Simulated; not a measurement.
# NdO6C3H3, PBE: a self-consistent calculation at fixed positions

Program: an electronic-structure code (development build), plane waves with its own PAW datasets. The cell is strained, with displaced atoms. It was generated, and needn't be a real material.

## Input

Lengths are in Å, energies in eV and positions fractional. Keys for the starting density, mixing and convergence are left out.

```yaml
crystal:
  lattice:
    - [4.773301, 2.938668, 1.289753]
    - [-5.04603, 3.341173, 1.447477]
    - [0.212215, -6.184955, 1.154441]
  atoms:
    - { symbol: Nd, position: [0.824385, 0.796763, 0.809115] }
    - { symbol: O, position: [0.202208, 0.200534, 0.444359] }
    - { symbol: O, position: [0.429056, 0.179657, 0.196734] }
    - { symbol: O, position: [0.189097, 0.465331, 0.218806] }
    - { symbol: O, position: [0.904057, 0.513158, 0.908146] }
    - { symbol: O, position: [0.90043, 0.92313, 0.509986] }
    - { symbol: O, position: [0.549445, 0.96974, 0.933808] }
    - { symbol: C, position: [0.178361, 0.642102, 0.19854] }
    - { symbol: C, position: [0.19011, 0.167278, 0.631965] }
    - { symbol: C, position: [0.618798, 0.16419, 0.156545] }
    - { symbol: H, position: [0.432889, 0.932808, 0.415228] }
    - { symbol: H, position: [0.432213, 0.416813, 0.933743] }
    - { symbol: H, position: [0.954104, 0.426101, 0.434949] }
kpoints:
  mp_grid: { grid: [5, 5, 5], shift: [0.0, 0.5, 0.0] }
magnetization:
  spin_polarized: false
scf:
  occupations: { method: fermi_dirac }
  lower_state_search: "off"
hamiltonian:
  pseudopotentials: { kind: paw }
  xc: pbe
basis:
  ecutwfc: 420
```

## Result

- Free energy: -11532.9594 eV per cell, -887.1507 eV per atom (its zero depends on the PAW datasets)
- Energy extrapolated to zero smearing: -11532.6547 eV per cell
- Valence electrons: 65
- k-points at the start of the run: 63
- Spin: not polarised

Electrons near each atom are the smooth valence density's integral over a sphere (radii in Å: Nd 1.40, O 0.95, C 1.06, H 0.66). The spheres may overlap, only waves up to 11 Å⁻¹ are summed, and the values aren't ionic charges.

| Atom | Electrons |
|---|---|
| Nd 1 | 11.64 |
| O 2 | 5.91 |
| O 3 | 6.11 |
| O 4 | 6.10 |
| O 5 | 6.00 |
| O 6 | 5.93 |
| O 7 | 6.46 |
| C 8 | 5.92 |
| C 9 | 5.30 |
| C 10 | 6.89 |
| H 11 | 0.89 |
| H 12 | 0.91 |
| H 13 | 0.81 |

Long-wave Fourier components of the smooth valence density, as the integral over the cell of the density times exp(-iG·r), in electrons:

| h k l | d, Å | Re | Im |
|---|---|---|---|
| 0 1 -1 | 5.429 | 8.92 | 0.21 |
| 1 0 -1 | 5.063 | 10.0 | 1.11 |
| 1 -1 0 | 4.897 | 7.16 | -2.49 |
| 0 1 0 | 3.630 | 5.69 | -1.73 |
| 0 0 1 | 3.530 | 4.28 | -1.74 |
| 1 0 0 | 3.522 | 5.24 | -0.38 |
| 1 1 -2 | 3.099 | -3.62 | -0.18 |
| 1 1 -1 | 3.051 | -12.6 | 7.67 |
| 1 -2 1 | 2.985 | -8.90 | -5.40 |
| 1 -1 1 | 2.868 | -11.7 | 5.53 |
| 1 -1 -1 | 2.859 | -15.6 | -9.76 |
| 2 -1 -1 | 2.801 | -6.99 | -1.81 |
| 0 2 -2 | 2.715 | 15.1 | 0.01 |
| 0 2 -1 | 2.679 | 12.7 | -0.47 |

This state isn't known to be the ground state. Spin polarisation was switched off, and a magnetic state may lie much lower.
